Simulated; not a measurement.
# C4H6, a composed functional: a self-consistent calculation at fixed positions

Program: an electronic-structure code (development build), plane waves with its own PAW datasets. The cell matches entry 2101248 of the Crystallography Open Database, at 1.024 times its volume per atom.

## Input

Lengths are in Å, energies in eV and positions fractional. Keys for the starting density, mixing and convergence are left out.

```yaml
crystal:
  lattice:
    - [3.608315, 3.253677, 0.0]
    - [3.608315, -3.253677, 0.0]
    - [0.788197, 0.0, -4.034808]
  atoms:
    - { symbol: C, position: [0.0787, 0.0787, 0.9161] }
    - { symbol: C, position: [0.9213, 0.9213, 0.0839] }
    - { symbol: C, position: [0.2732, 0.2732, 0.719] }
    - { symbol: C, position: [0.7268, 0.7268, 0.281] }
    - { symbol: H, position: [0.27, 0.27, 0.4525] }
    - { symbol: H, position: [0.73, 0.73, 0.5475] }
    - { symbol: H, position: [0.4854, 0.217, 0.7719] }
    - { symbol: H, position: [0.783, 0.5146, 0.2281] }
    - { symbol: H, position: [0.5146, 0.783, 0.2281] }
    - { symbol: H, position: [0.217, 0.4854, 0.7719] }
kpoints:
  mp_grid: { grid: [2, 2, 3], shift: [0, 0, 0] }
magnetization:
  spin_polarized: false
scf:
  occupations: { method: fermi_dirac, width: 0.029 }
hamiltonian:
  pseudopotentials: { kind: paw }
  xc:
    exchange: pbe
    correlation: pbe
    exx: { coeff: 0.406, omega: 0.138 }
basis:
  ecutwfc: 420
```

## Result

The hybrid ran on the mesh above. Its free energy and density were then corrected to a 4×4×5 mesh, by adding the change that a PBE run showed between the two meshes.

- Free energy: -1098.9701 eV per cell, -109.8970 eV per atom (its zero depends on the PAW datasets)
- Valence electrons: 22
- k-points at the start of the run: 6
- Spin: not polarised

Electrons near each atom are the smooth valence density's integral over a sphere (radii in Å: C 1.06, H 0.66). The spheres may overlap, only waves up to 11 Å⁻¹ are summed, and the values aren't ionic charges.

| Atom | Electrons |
|---|---|
| C 1 | 4.58 |
| C 2 | 4.58 |
| C 3 | 4.68 |
| C 4 | 4.68 |
| H 5 | 0.86 |
| H 6 | 0.86 |
| H 7 | 0.88 |
| H 8 | 0.88 |
| H 9 | 0.88 |
| H 10 | 0.88 |

Long-wave Fourier components of the smooth valence density, as its integral over the cell times exp(-iG·r), in electrons:

| h k l | d, Å | Re | Im |
|---|---|---|---|
| 0 1 0 | 4.792 | 3.28 | 0.00 |
| 1 0 0 | 4.792 | 3.28 | 0.00 |
| 0 0 1 | 4.035 | 2.87 | 0.00 |
| 1 1 0 | 3.541 | -4.33 | 0.00 |
| 1 0 1 | 3.305 | 11.4 | 0.00 |
| 0 1 1 | 3.305 | 11.4 | 0.00 |
| 1 -1 0 | 3.254 | 11.2 | 0.00 |
| 1 1 1 | 2.958 | 2.37 | 0.00 |
| 1 0 -1 | 2.906 | -2.86 | 0.00 |
| 0 1 -1 | 2.906 | -2.86 | 0.00 |
| 1 -1 1 | 2.533 | 1.37 | 0.00 |
| 1 -1 -1 | 2.533 | 1.37 | 0.00 |
| 1 1 -1 | 2.440 | 5.34 | 0.00 |
| 0 2 0 | 2.396 | -2.33 | 0.00 |

This state isn't known to be the ground state.
